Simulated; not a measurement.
# Cu2GaNd, r2SCAN: a self-consistent calculation at fixed positions

Program: an electronic-structure code (development build), plane waves with its own PAW datasets. The cell is a known structure type with other elements put in, then strained and with its atoms displaced. It was generated, and needn't be a real material.

## Input

Lengths are in Å, energies in eV and positions fractional. Keys for the starting density, mixing and convergence are left out.

```yaml
crystal:
  lattice:
    - [-0.005037, 3.2112, 3.190598]
    - [3.214609, 0.000611, 3.18495]
    - [3.2153, 3.206242, -7.9e-05]
  atoms:
    - { symbol: Cu, position: [0.252618, 0.243303, 0.263193] }
    - { symbol: Cu, position: [0.736143, 0.771956, 0.735878] }
    - { symbol: Ga, position: [0.014704, 0.009048, 0.986794] }
    - { symbol: Nd, position: [0.52235, 0.505639, 0.477306] }
kpoints:
  mp_grid: { grid: [5, 5, 5], shift: [0.0, 0.5, 0.5] }
magnetization:
  spin_polarized: false
scf:
  occupations: { method: fermi_dirac }
  lower_state_search: standard
hamiltonian:
  pseudopotentials: { kind: paw }
  xc: r2scan
basis:
  ecutwfc: 500
```

## Result

- Free energy: -24396.1856 eV per cell, -6099.0464 eV per atom (its zero depends on the PAW datasets)
- Energy extrapolated to zero smearing: -24396.0038 eV per cell
- Valence electrons: 65
- k-points at the start of the run: 63
- Spin: not polarised

Electrons near each atom are the smooth valence density's integral over a sphere (radii in Å: Cu 1.40, Ga 1.40, Nd 1.40). The spheres may overlap, only waves up to 11 Å⁻¹ are summed, and the values aren't ionic charges.

| Atom | Electrons |
|---|---|
| Cu 1 | 18.64 |
| Cu 2 | 18.64 |
| Ga 3 | 12.06 |
| Nd 4 | 11.76 |

Long-wave Fourier components of the smooth valence density, as its integral over the cell times exp(-iG·r), in electrons:

| h k l | d, Å | Re | Im |
|---|---|---|---|
| 1 0 0 | 3.706 | 0.28 | 0.17 |
| 0 0 1 | 3.699 | -0.79 | -0.34 |
| 1 1 1 | 3.699 | 3.38 | -0.41 |
| 0 1 0 | 3.697 | 4.72 | -0.42 |
| 0 1 1 | 3.217 | -13.6 | 2.37 |
| 1 0 1 | 3.208 | -13.2 | -1.21 |
| 1 1 0 | 3.188 | -13.7 | -2.26 |
| 1 -1 0 | 2.273 | 36.3 | 1.36 |
| 1 1 2 | 2.270 | 36.4 | 0.41 |
| 1 0 -1 | 2.267 | 36.3 | -1.65 |
| 2 1 1 | 2.263 | 36.3 | -1.26 |
| 1 2 1 | 2.263 | 36.4 | -2.64 |
| 0 1 -1 | 2.259 | 36.0 | -3.02 |
| 1 -1 -1 | 1.940 | 5.14 | 0.01 |

This state isn't known to be the ground state.
